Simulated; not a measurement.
# WCu2S4, r2SCAN with spin-orbit coupling: a self-consistent calculation at fixed positions

Program: an electronic-structure code (development build), plane waves with its own PAW datasets. The cell is a known structure type with other elements put in, then strained and with its atoms displaced. It was generated, and needn't be a real material.

## Input

Lengths are in Å, energies in eV and positions fractional. Keys for the starting density, mixing and convergence are left out.

```yaml
crystal:
  lattice:
    - [-0.014009, 5.490772, -0.019051]
    - [5.490381, -0.014009, 0.00236]
    - [2.736004, 2.755998, -5.02939]
  atoms:
    - { symbol: W, position: [0.997034, 0.983577, 0.005804], spin: 1, spin_axis: [0.43058, 0.43373, -0.7915] }
    - { symbol: Cu, position: [0.999621, 0.506366, 0.019032], spin: 1, spin_axis: [0.43058, 0.43373, -0.7915] }
    - { symbol: Cu, position: [0.50368, 0.985122, 0.00751], spin: 1, spin_axis: [0.43058, 0.43373, -0.7915] }
    - { symbol: S, position: [0.340623, 0.326833, 0.771666] }
    - { symbol: S, position: [0.655651, 0.115606, 0.227446] }
    - { symbol: S, position: [0.916141, 0.903413, 0.753212] }
    - { symbol: S, position: [0.113005, 0.623724, 0.248104] }
kpoints:
  mp_grid: { grid: [4, 4, 4], shift: [0.5, 0.0, 0.5] }
magnetization:
  noncollinear: true
  spin_orbit: true
scf:
  occupations: { method: gaussian, width: 0.0427 }
hamiltonian:
  pseudopotentials: { kind: paw_fr }
  xc: r2scan
basis:
  ecutwfc: 500
```

## Result

- Free energy: -27257.0480 eV per cell, -3893.8640 eV per atom (its zero depends on the PAW datasets)
- Energy extrapolated to zero smearing: -27257.0480 eV per cell
- Valence electrons: 76
- k-points at the start of the run: 64
- Spin: spinor wavefunctions, with every site's spin moment under 0.01 μB

Electrons near each atom are the smooth valence density's integral over a sphere (radii in Å: W 1.40, Cu 1.40, S 1.32). The spheres may overlap, only waves up to 11 Å⁻¹ are summed, and the values aren't ionic charges.

| Atom | Electrons |
|---|---|
| W 1 | 13.42 |
| Cu 2 | 18.99 |
| Cu 3 | 18.87 |
| S 4 | 5.65 |
| S 5 | 5.64 |
| S 6 | 5.76 |
| S 7 | 5.62 |

Long-wave Fourier components of the smooth valence density, as the integral over the cell of the density times exp(-iG·r), in electrons:

| h k l | d, Å | Re | Im |
|---|---|---|---|
| 0 0 1 | 5.021 | 46.1 | -3.24 |
| 1 0 1 | 4.832 | 12.1 | -0.43 |
| 0 1 0 | 4.819 | 12.1 | 2.13 |
| 0 1 1 | 4.816 | 12.5 | 4.79 |
| 1 0 0 | 4.803 | 12.8 | -0.08 |
| 1 -1 0 | 3.892 | -22.6 | 0.45 |
| 1 1 1 | 3.873 | -21.9 | 3.58 |
| 1 -1 1 | 3.084 | -20.7 | 13.5 |
| 1 1 2 | 3.073 | -21.3 | -5.61 |
| 1 -1 -1 | 3.068 | -22.6 | -12.4 |
| 1 1 0 | 3.060 | -22.0 | 10.6 |
| 1 0 2 | 2.867 | 6.21 | -1.53 |
| 0 1 -1 | 2.859 | 6.02 | 0.51 |
| 0 1 2 | 2.857 | 6.61 | 4.06 |

This state isn't known to be the ground state.
